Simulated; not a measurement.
# Zr4O8, a composed functional: a self-consistent calculation at fixed positions

Program: an electronic-structure code (development build), plane waves with its own PAW datasets. The cell matches entry 2108452 of the Crystallography Open Database, at 1.048 times its volume per atom.

## Input

Lengths are in Å, energies in eV and positions fractional. Keys for the starting density, mixing and convergence are left out.

```yaml
crystal:
  lattice:
    - [5.20434071, 0.0, 0.0]
    - [0.0, 5.28950243, 0.0]
    - [-0.84379672, 0.0, 5.29880573]
  atoms:
    - { symbol: Zr, position: [0.2759, 0.0378, 0.2102] }
    - { symbol: Zr, position: [0.7241, 0.5378, 0.2898] }
    - { symbol: Zr, position: [0.7241, 0.9622, 0.7898] }
    - { symbol: Zr, position: [0.2759, 0.4622, 0.7102] }
    - { symbol: O, position: [0.0727, 0.34, 0.3382] }
    - { symbol: O, position: [0.9273, 0.84, 0.1618] }
    - { symbol: O, position: [0.9273, 0.66, 0.6618] }
    - { symbol: O, position: [0.0727, 0.16, 0.8382] }
    - { symbol: O, position: [0.4486, 0.7587, 0.4823] }
    - { symbol: O, position: [0.5514, 0.2587, 0.0177] }
    - { symbol: O, position: [0.5514, 0.2413, 0.5177] }
    - { symbol: O, position: [0.4486, 0.7413, 0.9823] }
kpoints:
  mp_grid: { grid: [4, 4, 4], shift: [0.5, 0.5, 0.0] }
magnetization:
  spin_polarized: false
scf:
  occupations: { method: gaussian, width: 0.0232 }
  lower_state_search: "off"
hamiltonian:
  pseudopotentials: { kind: paw }
  xc: { exchange: { b88: 0.26, rpw86: 0.74 }, correlation: pbesol }
basis:
  ecutwfc: 420
```

## Result

- Free energy: -21504.9553 eV per cell, -1792.0796 eV per atom (its zero depends on the PAW datasets)
- Energy extrapolated to zero smearing: -21504.9553 eV per cell
- Valence electrons: 96
- k-points at the start of the run: 16
- Spin: not polarised

Electrons near each atom are the smooth valence density's integral over a sphere (radii in Å: Zr 1.40, O 0.95). The spheres may overlap, only waves up to 11 Å⁻¹ are summed, and the values aren't ionic charges.

| Atom | Electrons |
|---|---|
| Zr 1 | 10.18 |
| Zr 2 | 10.18 |
| Zr 3 | 10.18 |
| Zr 4 | 10.18 |
| O 5 | 5.78 |
| O 6 | 5.78 |
| O 7 | 5.78 |
| O 8 | 5.78 |
| O 9 | 5.77 |
| O 10 | 5.77 |
| O 11 | 5.77 |
| O 12 | 5.77 |

Long-wave Fourier components of the smooth valence density, as its integral over the cell times exp(-iG·r), in electrons:

| h k l | d, Å | Re | Im |
|---|---|---|---|
| 1 0 0 | 5.140 | -6.75 | 0.00 |
| 0 1 1 | 3.744 | 11.6 | 0.00 |
| 0 1 -1 | 3.744 | 11.6 | 0.00 |
| 1 1 0 | 3.686 | -7.70 | 0.00 |
| 1 -1 0 | 3.686 | 7.70 | 0.00 |
| 1 1 -1 | 3.200 | 24.2 | 0.00 |
| 1 -1 -1 | 3.200 | 24.2 | 0.00 |
| 1 1 1 | 2.878 | -12.6 | 0.00 |
| 1 -1 1 | 2.878 | -12.6 | 0.00 |
| 0 0 2 | 2.649 | -8.92 | 0.00 |
| 0 2 0 | 2.645 | -5.93 | 0.00 |
| 2 0 0 | 2.570 | 4.67 | 0.00 |
| 1 0 -2 | 2.522 | -17.1 | 0.00 |
| 0 1 2 | 2.369 | 6.13 | 0.00 |

This state isn't known to be the ground state.
